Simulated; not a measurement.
# K2Ho2S4, r2SCAN: a self-consistent calculation at fixed positions

Program: an electronic-structure code (development build), plane waves with its own PAW datasets. The cell is a slab in vacuum. It was generated, and needn't be a real material.

## Input

Lengths are in Å, energies in eV and positions fractional. Keys for the starting density, mixing and convergence are left out.

```yaml
crystal:
  lattice:
    - [3.831242, 0.0, 0.0]
    - [-1.706661, -7.193638, 0.0]
    - [0.0, 0.0, 18.423429]
  atoms:
    - { symbol: K, position: [0.595572, 0.082457, 0.162806] }
    - { symbol: K, position: [0.154108, 0.18454, 0.333329] }
    - { symbol: Ho, position: [0.334061, 0.532162, 0.064827] }
    - { symbol: Ho, position: [0.89646, 0.634103, 0.248795] }
    - { symbol: S, position: [0.951259, 0.769773, 0.116608] }
    - { symbol: S, position: [0.502803, 0.85992, 0.300797] }
    - { symbol: S, position: [0.716132, 0.309239, 0.020448] }
    - { symbol: S, position: [0.282115, 0.396428, 0.200162] }
kpoints:
  mp_grid: { grid: [5, 3, 1], shift: [0.0, 0.5, 0.0] }
magnetization:
  spin_polarized: false
scf:
  occupations: { method: gaussian, width: 0.091 }
  lower_state_search: standard
hamiltonian:
  pseudopotentials: { kind: paw }
  xc: r2scan
basis:
  ecutwfc: 500
```

## Result

- Free energy: -29376.5510 eV per cell, -3672.0689 eV per atom (its zero depends on the PAW datasets)
- Energy extrapolated to zero smearing: -29376.4456 eV per cell
- Valence electrons: 84
- k-points at the start of the run: 8
- Spin: not polarised

Electrons near each atom are the smooth valence density's integral over a sphere (radii in Å: K 1.40, Ho 1.40, S 1.32). The spheres may overlap, only waves up to 11 Å⁻¹ are summed, and the values aren't ionic charges.

| Atom | Electrons |
|---|---|
| K 1 | 7.91 |
| K 2 | 7.87 |
| Ho 3 | 18.89 |
| Ho 4 | 18.93 |
| S 5 | 5.40 |
| S 6 | 5.38 |
| S 7 | 5.29 |
| S 8 | 5.47 |

Long-wave Fourier components of the smooth valence density, as the integral over the cell of the density times exp(-iG·r), in electrons:

| h k l | d, Å | Re | Im |
|---|---|---|---|
| 0 0 1 | 18.423 | 29.7 | -59.9 |
| 0 0 2 | 9.212 | -17.2 | -21.8 |
| 0 1 0 | 7.194 | -23.2 | 8.20 |
| 0 1 1 | 6.701 | -8.77 | 13.3 |
| 0 1 -1 | 6.701 | -28.7 | -10.3 |
| 0 0 3 | 6.141 | 7.56 | 0.62 |
| 0 1 2 | 5.670 | -0.55 | 3.45 |
| 0 1 -2 | 5.670 | -10.4 | -24.7 |
| 0 1 3 | 4.671 | -12.8 | 0.12 |
| 0 1 -3 | 4.671 | 2.86 | -6.97 |
| 0 0 4 | 4.606 | 10.7 | -19.8 |
| 0 1 4 | 3.879 | -11.4 | 21.8 |
| 0 1 -4 | 3.879 | -20.3 | -3.27 |
| 1 0 0 | 3.728 | 1.21 | -4.31 |

This state isn't known to be the ground state. Spin polarisation was switched off, and a magnetic state may lie much lower.
